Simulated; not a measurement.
# K8Sb8, a composed functional: a self-consistent calculation at fixed positions

Program: an electronic-structure code (development build), plane waves with its own PAW datasets. The cell matches entry 9008951 of the Crystallography Open Database, at 1.024 times its volume per atom.

## Input

Lengths are in Å, energies in eV and positions fractional. Keys for the starting density, mixing and convergence are left out.

```yaml
crystal:
  lattice:
    - [7.23582864, 0.0, 0.0]
    - [0.0, 7.02419577, 0.0]
    - [-5.72846848, 0.0, 12.22897368]
  atoms:
    - { symbol: K, position: [0.226, 0.408, 0.33] }
    - { symbol: K, position: [0.774, 0.908, 0.17] }
    - { symbol: K, position: [0.774, 0.592, 0.67] }
    - { symbol: K, position: [0.226, 0.092, 0.83] }
    - { symbol: K, position: [0.219, 0.668, 0.032] }
    - { symbol: K, position: [0.781, 0.168, 0.468] }
    - { symbol: K, position: [0.781, 0.332, 0.968] }
    - { symbol: K, position: [0.219, 0.832, 0.532] }
    - { symbol: Sb, position: [0.325, 0.898, 0.287] }
    - { symbol: Sb, position: [0.675, 0.398, 0.213] }
    - { symbol: Sb, position: [0.675, 0.102, 0.713] }
    - { symbol: Sb, position: [0.325, 0.602, 0.787] }
    - { symbol: Sb, position: [0.319, 0.17, 0.124] }
    - { symbol: Sb, position: [0.681, 0.67, 0.376] }
    - { symbol: Sb, position: [0.681, 0.83, 0.876] }
    - { symbol: Sb, position: [0.319, 0.33, 0.624] }
kpoints:
  mp_grid: { grid: [3, 3, 2], shift: [0.5, 0.0, 0.0] }
magnetization:
  spin_polarized: false
scf:
  occupations: { method: fermi_dirac }
  lower_state_search: "off"
hamiltonian:
  pseudopotentials: { kind: paw }
  xc: { exchange: { slater: 0.84, rpw86: 0.16 }, correlation: lda }
basis:
  ecutwfc: 420
```

## Result

- Free energy: -63095.3365 eV per cell, -3943.4585 eV per atom (its zero depends on the PAW datasets)
- Energy extrapolated to zero smearing: -63095.3266 eV per cell
- Valence electrons: 192
- k-points at the start of the run: 8
- Spin: not polarised

Electrons near each atom are the smooth valence density's integral over a sphere (radii in Å: K 1.40, Sb 1.40). The spheres may overlap, only waves up to 11 Å⁻¹ are summed, and the values aren't ionic charges.

| Atom | Electrons |
|---|---|
| K 1 | 7.83 |
| K 2 | 7.83 |
| K 3 | 7.83 |
| K 4 | 7.83 |
| K 5 | 7.83 |
| K 6 | 7.83 |
| K 7 | 7.83 |
| K 8 | 7.83 |
| Sb 9 | 13.13 |
| Sb 10 | 13.13 |
| Sb 11 | 13.13 |
| Sb 12 | 13.13 |
| Sb 13 | 13.12 |
| Sb 14 | 13.12 |
| Sb 15 | 13.12 |
| Sb 16 | 13.12 |

Long-wave Fourier components of the smooth valence density, as its integral over the cell times exp(-iG·r), in electrons:

| h k l | d, Å | Re | Im |
|---|---|---|---|
| 1 0 0 | 6.553 | -35.9 | 0.00 |
| 0 0 2 | 6.114 | -34.4 | 0.00 |
| 0 1 1 | 6.091 | 5.83 | 0.00 |
| 0 1 -1 | 6.091 | 5.83 | 0.00 |
| 1 0 -2 | 5.886 | 36.2 | 0.00 |
| 1 1 -1 | 5.021 | 22.1 | 0.00 |
| 1 -1 -1 | 5.021 | 22.1 | 0.00 |
| 1 1 0 | 4.791 | -4.03 | 0.00 |
| 1 -1 0 | 4.791 | 4.03 | 0.00 |
| 0 1 2 | 4.612 | -32.2 | 0.00 |
| 0 1 -2 | 4.612 | 32.2 | 0.00 |
| 1 1 -2 | 4.511 | -20.5 | 0.00 |
| 1 -1 -2 | 4.511 | 20.5 | 0.00 |
| 1 1 1 | 4.054 | -26.9 | 0.00 |

This state isn't known to be the ground state.
